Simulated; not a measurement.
# AlRhO4, r2SCAN: a self-consistent calculation at fixed positions

Program: an electronic-structure code (development build), plane waves with its own PAW datasets. The cell is a known structure type with other elements put in, at an estimated volume. It was generated, and needn't be a real material.

## Input

Lengths are in Å, energies in eV and positions fractional. Keys for the starting density, mixing and convergence are left out.

```yaml
crystal:
  lattice:
    - [-2.36788, 2.36788, 3.208719]
    - [2.36788, -2.36788, 3.208719]
    - [2.36788, 2.36788, -3.208719]
  atoms:
    - { symbol: Al, position: [0.0, 0.0, 0.0] }
    - { symbol: Rh, position: [0.25, 0.75, 0.5] }
    - { symbol: O, position: [0.389, 0.35, 0.503] }
    - { symbol: O, position: [0.65, 0.153, 0.039] }
    - { symbol: O, position: [0.847, 0.886, 0.497] }
    - { symbol: O, position: [0.114, 0.611, 0.961] }
kpoints:
  mp_grid: { grid: [5, 5, 5], shift: [0.0, 0.0, 0.0] }
magnetization:
  spin_polarized: false
scf:
  occupations: { method: fermi_dirac }
  lower_state_search: "off"
hamiltonian:
  pseudopotentials: { kind: paw }
  xc: r2scan
total_charge: -1
basis:
  ecutwfc: 500
```

## Result

- Free energy: -9218.1392 eV per cell, -1536.3565 eV per atom (its zero depends on the PAW datasets)
- Energy extrapolated to zero smearing: -9218.0666 eV per cell
- Valence electrons: 45
- k-points at the start of the run: 21
- Spin: not polarised

Electrons near each atom are the smooth valence density's integral over a sphere (radii in Å: Al 1.40, Rh 1.40, O 0.95). The spheres may overlap, only waves up to 11 Å⁻¹ are summed, and the values aren't ionic charges.

| Atom | Electrons |
|---|---|
| Al 1 | 3.65 |
| Rh 2 | 16.55 |
| O 3 | 5.67 |
| O 4 | 5.67 |
| O 5 | 5.67 |
| O 6 | 5.67 |

Long-wave Fourier components of the smooth valence density, as its integral over the cell times exp(-iG·r), in electrons:

| h k l | d, Å | Re | Im |
|---|---|---|---|
| 0 1 0 | 3.811 | 0.72 | 10.6 |
| 0 1 -1 | 3.811 | 0.72 | -10.6 |
| 1 0 0 | 3.811 | 0.72 | -10.6 |
| 1 0 -1 | 3.811 | 0.72 | 10.6 |
| 0 0 1 | 3.349 | -11.1 | 0.00 |
| 1 -1 0 | 3.349 | -11.1 | 0.00 |
| 1 1 -1 | 3.209 | -8.82 | 0.00 |
| 1 -1 1 | 2.368 | -5.82 | 0.00 |
| 1 -1 -1 | 2.368 | -5.82 | 0.00 |
| 0 2 -1 | 2.317 | 8.29 | -14.2 |
| 1 1 0 | 2.317 | 8.29 | 14.2 |
| 1 1 -2 | 2.317 | 8.29 | 14.2 |
| 2 0 -1 | 2.317 | 8.29 | -14.2 |
| 0 1 1 | 2.011 | -2.13 | -7.86 |

This state isn't known to be the ground state.
